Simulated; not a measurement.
# Al2Ag2Te4, r2SCAN: a self-consistent calculation at fixed positions

Program: an electronic-structure code (development build), plane waves with its own PAW datasets. The cell is strained, with displaced atoms. It was generated, and needn't be a real material.

## Input

Lengths are in Å, energies in eV and positions fractional. Keys for the starting density, mixing and convergence are left out.

```yaml
crystal:
  lattice:
    - [-0.066445, 6.375291, 0.001085]
    - [6.259967, -0.066445, 0.07817]
    - [3.023322, 3.153404, -6.172021]
  atoms:
    - { symbol: Al, position: [0.544614, 0.518503, 0.982006] }
    - { symbol: Al, position: [0.245394, 0.701052, 0.52378] }
    - { symbol: Ag, position: [0.029903, 0.004839, 0.982809] }
    - { symbol: Ag, position: [0.746161, 0.234438, 0.492756] }
    - { symbol: Te, position: [0.371745, 0.363984, 0.761951] }
    - { symbol: Te, position: [0.617448, 0.090164, 0.267801] }
    - { symbol: Te, position: [0.858807, 0.844571, 0.750751] }
    - { symbol: Te, position: [0.143599, 0.589204, 0.253059] }
kpoints:
  mp_grid: { grid: [3, 3, 3], shift: [0.0, 0.0, 0.5] }
magnetization:
  spin_polarized: false
scf:
  occupations: { method: fermi_dirac }
  lower_state_search: "off"
hamiltonian:
  pseudopotentials: { kind: paw }
  xc: r2scan
basis:
  ecutwfc: 500
```

## Result

- Free energy: -44270.5024 eV per cell, -5533.8128 eV per atom (its zero depends on the PAW datasets)
- Energy extrapolated to zero smearing: -44270.5024 eV per cell
- Valence electrons: 108
- k-points at the start of the run: 14
- Spin: not polarised

Electrons near each atom are the smooth valence density's integral over a sphere (radii in Å: Al 1.40, Ag 1.40, Te 1.40). The spheres may overlap, only waves up to 11 Å⁻¹ are summed, and the values aren't ionic charges.

| Atom | Electrons |
|---|---|
| Al 1 | 2.07 |
| Al 2 | 1.91 |
| Ag 3 | 18.08 |
| Ag 4 | 18.14 |
| Te 5 | 14.26 |
| Te 6 | 14.18 |
| Te 7 | 14.30 |
| Te 8 | 14.18 |

Long-wave Fourier components of the smooth valence density, as the integral over the cell of the density times exp(-iG·r), in electrons:

| h k l | d, Å | Re | Im |
|---|---|---|---|
| 0 0 1 | 6.210 | -0.78 | 1.53 |
| 1 0 0 | 5.673 | 11.9 | 11.5 |
| 1 0 1 | 5.669 | 14.3 | -16.7 |
| 0 1 0 | 5.644 | 14.8 | -14.4 |
| 0 1 1 | 5.535 | 10.0 | 14.9 |
| 1 -1 0 | 4.513 | 0.74 | 3.39 |
| 1 1 1 | 4.419 | 0.44 | -5.60 |
| 1 -1 1 | 3.681 | 39.6 | 41.2 |
| 1 1 0 | 3.631 | 21.4 | 41.2 |
| 1 -1 -1 | 3.622 | 24.7 | -48.6 |
| 1 1 2 | 3.571 | 33.0 | -39.7 |
| 0 1 -1 | 3.492 | 12.3 | 12.5 |
| 1 0 -1 | 3.473 | 14.4 | -18.7 |
| 1 0 2 | 3.471 | 12.8 | 11.8 |

This state isn't known to be the ground state.
